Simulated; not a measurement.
# Rb2Cl6Pb, r2SCAN: a self-consistent calculation at fixed positions

Program: an electronic-structure code (development build), plane waves with its own PAW datasets. The cell is a slab in vacuum. It was generated, and needn't be a real material.

## Input

Lengths are in Å, energies in eV and positions fractional. Keys for the starting density, mixing and convergence are left out.

```yaml
crystal:
  lattice:
    - [7.101341, 0.0, 0.0]
    - [3.550423, -6.376315, 0.0]
    - [0.0, 0.0, 20.75472489]
  atoms:
    - { symbol: Rb, position: [0.517713, 0.505257, 0.56755142] }
    - { symbol: Rb, position: [0.840088, 0.838109, 0.43795942] }
    - { symbol: Cl, position: [0.018781, 0.506652, 0.56818571] }
    - { symbol: Cl, position: [0.342054, 0.32922, 0.43517802] }
    - { symbol: Cl, position: [0.341175, 0.850221, 0.43582161] }
    - { symbol: Cl, position: [0.024485, 0.023748, 0.56350223] }
    - { symbol: Cl, position: [0.496373, 0.011734, 0.56900066] }
    - { symbol: Cl, position: [0.855166, 0.319087, 0.43099934] }
    - { symbol: Pb, position: [0.189025, 0.173601, 0.49828479] }
kpoints:
  mp_grid: { grid: [3, 3, 1], shift: [0.0, 0.0, 0.0] }
magnetization:
  spin_polarized: false
scf:
  occupations: { method: fermi_dirac }
hamiltonian:
  pseudopotentials: { kind: paw }
  xc: r2scan
basis:
  ecutwfc: 500
efield:
  axis: 3
  dipole_correction: true
```

## Result

- Free energy: -24990.9379 eV per cell, -2776.7709 eV per atom (its zero depends on the PAW datasets)
- Energy extrapolated to zero smearing: -24990.9379 eV per cell
- Valence electrons: 74
- k-points at the start of the run: 5
- Spin: not polarised

Electrons near each atom are the smooth valence density's integral over a sphere (radii in Å: Rb 1.40, Cl 1.28, Pb 1.40). The spheres may overlap, only waves up to 11 Å⁻¹ are summed, and the values aren't ionic charges.

| Atom | Electrons |
|---|---|
| Rb 1 | 7.43 |
| Rb 2 | 7.44 |
| Cl 3 | 6.22 |
| Cl 4 | 6.29 |
| Cl 5 | 6.26 |
| Cl 6 | 6.28 |
| Cl 7 | 6.26 |
| Cl 8 | 6.23 |
| Pb 9 | 12.20 |

Long-wave Fourier components of the smooth valence density, as its integral over the cell times exp(-iG·r), in electrons:

| h k l | d, Å | Re | Im |
|---|---|---|---|
| 0 0 1 | 20.755 | -67.8 | 0.24 |
| 0 0 2 | 10.377 | 51.1 | -0.28 |
| 0 0 3 | 6.918 | -28.8 | 0.01 |
| 0 1 0 | 6.376 | 6.14 | -11.1 |
| 1 0 0 | 6.204 | 4.23 | -11.1 |
| 1 1 0 | 6.204 | -7.79 | -9.76 |
| 0 1 1 | 6.095 | -6.09 | 9.56 |
| 0 1 -1 | 6.095 | -6.09 | 11.9 |
| 1 0 1 | 5.944 | -3.68 | 9.91 |
| 1 0 -1 | 5.944 | -4.75 | 11.9 |
| 1 1 1 | 5.944 | 8.05 | 9.80 |
| 1 1 -1 | 5.944 | 7.14 | 9.05 |
| 0 1 2 | 5.433 | 5.85 | -7.68 |
| 0 1 -2 | 5.433 | 6.00 | -11.9 |

This state isn't known to be the ground state.
